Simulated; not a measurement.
# Fe2O6Ba2, r2SCAN: a self-consistent calculation at fixed positions

Program: an electronic-structure code (development build), plane waves with its own PAW datasets. The cell is a known structure type with other elements put in, at an estimated volume. It was generated, and needn't be a real material.

## Input

Lengths are in Å, energies in eV and positions fractional. Keys for the starting density, mixing and convergence are left out.

```yaml
crystal:
  lattice:
    - [0.0, 3.85791091, 3.85791091]
    - [3.85791091, 0.0, 3.85791091]
    - [3.85791091, 3.85791091, 0.0]
  atoms:
    - { symbol: Fe, position: [0.0, 0.0, 0.0], spin: 4.0 }
    - { symbol: Fe, position: [0.5, 0.5, 0.5], spin: 4.0 }
    - { symbol: O, position: [0.75, 0.25, 0.25] }
    - { symbol: O, position: [0.25, 0.75, 0.75] }
    - { symbol: O, position: [0.25, 0.75, 0.25] }
    - { symbol: O, position: [0.75, 0.25, 0.75] }
    - { symbol: O, position: [0.25, 0.25, 0.75] }
    - { symbol: O, position: [0.75, 0.75, 0.25] }
    - { symbol: Ba, position: [0.25, 0.25, 0.25] }
    - { symbol: Ba, position: [0.75, 0.75, 0.75] }
kpoints:
  mp_grid: { grid: [4, 4, 4], shift: [0.0, 0.0, 0.0] }
magnetization:
  spin_polarized: true
scf:
  occupations: { method: fermi_dirac, width: 0.0332 }
hamiltonian:
  pseudopotentials: { kind: paw }
  xc: r2scan
basis:
  ecutwfc: 500
```

## Result

- Free energy: -24318.3294 eV per cell, -2431.8329 eV per atom (its zero depends on the PAW datasets)
- Energy extrapolated to zero smearing: -24318.3252 eV per cell
- Valence electrons: 88
- k-points at the start of the run: 8
- Spin: collinear
- Total spin moment of the cell: about 7.6 μB

Electrons near each atom are the smooth valence density's integral over a sphere (radii in Å: Fe 1.40, O 0.95, Ba 1.40). The spheres may overlap, only waves up to 11 Å⁻¹ are summed, and the values aren't ionic charges. The spin moments are the program's own, from other spheres that don't overlap.

| Atom | Electrons | Spin moment, μB |
|---|---|---|
| Fe 1 | 16.54 | 3.10 |
| Fe 2 | 16.54 | 3.10 |
| O 3 | 5.73 | 0.13 |
| O 4 | 5.73 | 0.13 |
| O 5 | 5.73 | 0.13 |
| O 6 | 5.73 | 0.13 |
| O 7 | 5.73 | 0.13 |
| O 8 | 5.73 | 0.13 |
| Ba 9 | 7.49 | 0.01 |
| Ba 10 | 7.49 | 0.01 |

Long-wave Fourier components of the smooth valence density, as its integral over the cell times exp(-iG·r), in electrons:

| h k l | d, Å | Re | Im |
|---|---|---|---|
| 1 1 0 | 3.858 | 25.1 | 0.00 |
| 0 1 1 | 3.858 | 25.1 | 0.00 |
| 1 0 1 | 3.858 | 25.1 | 0.00 |
| 1 -1 0 | 2.728 | 18.3 | 0.00 |
| 0 1 -1 | 2.728 | 18.3 | 0.00 |
| 1 0 -1 | 2.728 | 18.3 | 0.00 |
| 1 2 1 | 2.728 | 18.3 | 0.00 |
| 2 1 1 | 2.728 | 18.3 | 0.00 |
| 1 1 2 | 2.728 | 18.3 | 0.00 |
| 0 2 0 | 2.227 | -5.74 | 0.00 |
| 2 0 0 | 2.227 | -5.74 | 0.00 |
| 0 0 2 | 2.227 | -5.74 | 0.00 |
| 2 2 2 | 2.227 | -5.74 | 0.00 |
| 2 2 0 | 1.929 | 34.8 | 0.00 |

This state isn't known to be the ground state.
